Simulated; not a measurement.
# K4P4Na2In2, PBE: a self-consistent calculation at fixed positions

Program: an electronic-structure code (development build), plane waves with its own PAW datasets. The cell matches entry 8104515 of the Crystallography Open Database, at 1.036 times its volume per atom.

## Input

Lengths are in Å, energies in eV and positions fractional. Keys for the starting density, mixing and convergence are left out.

```yaml
crystal:
  lattice:
    - [0.0, 0.0, 6.705213]
    - [6.727068, 0.0, 0.0]
    - [3.363534, 7.535612, -3.352607]
  atoms:
    - { symbol: K, position: [0.82266, 0.41528, 0.64532] }
    - { symbol: K, position: [0.17734, 0.58472, 0.35468] }
    - { symbol: K, position: [0.67734, 0.0606, 0.35468] }
    - { symbol: K, position: [0.32266, 0.9394, 0.64532] }
    - { symbol: P, position: [0.59868, 0.6155, 0.19736] }
    - { symbol: P, position: [0.40132, 0.3845, 0.80264] }
    - { symbol: P, position: [0.90132, 0.81286, 0.80264] }
    - { symbol: P, position: [0.09868, 0.18714, 0.19736] }
    - { symbol: Na, position: [0.25, 0.0, 0.0] }
    - { symbol: Na, position: [0.75, 0.0, 0.0] }
    - { symbol: In, position: [0.75, 0.5, 0.0] }
    - { symbol: In, position: [0.25, 0.5, 0.0] }
kpoints:
  mp_grid: { grid: [3, 3, 3], shift: [0.0, 0.0, 0.0] }
magnetization:
  spin_polarized: false
scf:
  occupations: { method: fermi_dirac }
  lower_state_search: "off"
hamiltonian:
  pseudopotentials: { kind: paw }
  xc: pbe
basis:
  ecutwfc: 420
```

## Result

- Free energy: -23347.6811 eV per cell, -1945.6401 eV per atom (its zero depends on the PAW datasets)
- Energy extrapolated to zero smearing: -23347.6801 eV per cell
- Valence electrons: 100
- k-points at the start of the run: 8
- Spin: not polarised

Electrons near each atom are the smooth valence density's integral over a sphere (radii in Å: K 1.40, P 1.39, Na 1.40, In 1.40). The spheres may overlap, only waves up to 11 Å⁻¹ are summed, and the values aren't ionic charges.

| Atom | Electrons |
|---|---|
| K 1 | 7.83 |
| K 2 | 7.83 |
| K 3 | 7.83 |
| K 4 | 7.83 |
| P 5 | 4.37 |
| P 6 | 4.37 |
| P 7 | 4.37 |
| P 8 | 4.37 |
| Na 9 | 8.33 |
| Na 10 | 8.33 |
| In 11 | 11.48 |
| In 12 | 11.48 |

Long-wave Fourier components of the smooth valence density, as its integral over the cell times exp(-iG·r), in electrons:

| h k l | d, Å | Re | Im |
|---|---|---|---|
| 0 0 1 | 7.536 | 26.6 | 0.00 |
| 0 1 0 | 6.143 | -7.99 | 0.00 |
| 0 1 1 | 6.143 | -7.99 | 0.00 |
| 0 1 2 | 4.025 | -4.62 | 0.00 |
| 0 1 -1 | 4.025 | -4.62 | 0.00 |
| 1 1 1 | 4.018 | 8.50 | 0.00 |
| 1 1 -1 | 4.018 | -8.50 | 0.00 |
| 1 -1 0 | 4.018 | -8.50 | 0.00 |
| 1 -1 -2 | 4.018 | 8.50 | 0.00 |
| 0 0 2 | 3.768 | 17.4 | 0.00 |
| 0 2 1 | 3.364 | 0.32 | 0.00 |
| 2 0 -1 | 3.353 | 1.12 | 0.00 |
| 0 2 0 | 3.071 | 39.0 | 0.00 |
| 0 2 2 | 3.071 | 39.0 | 0.00 |

This state isn't known to be the ground state.
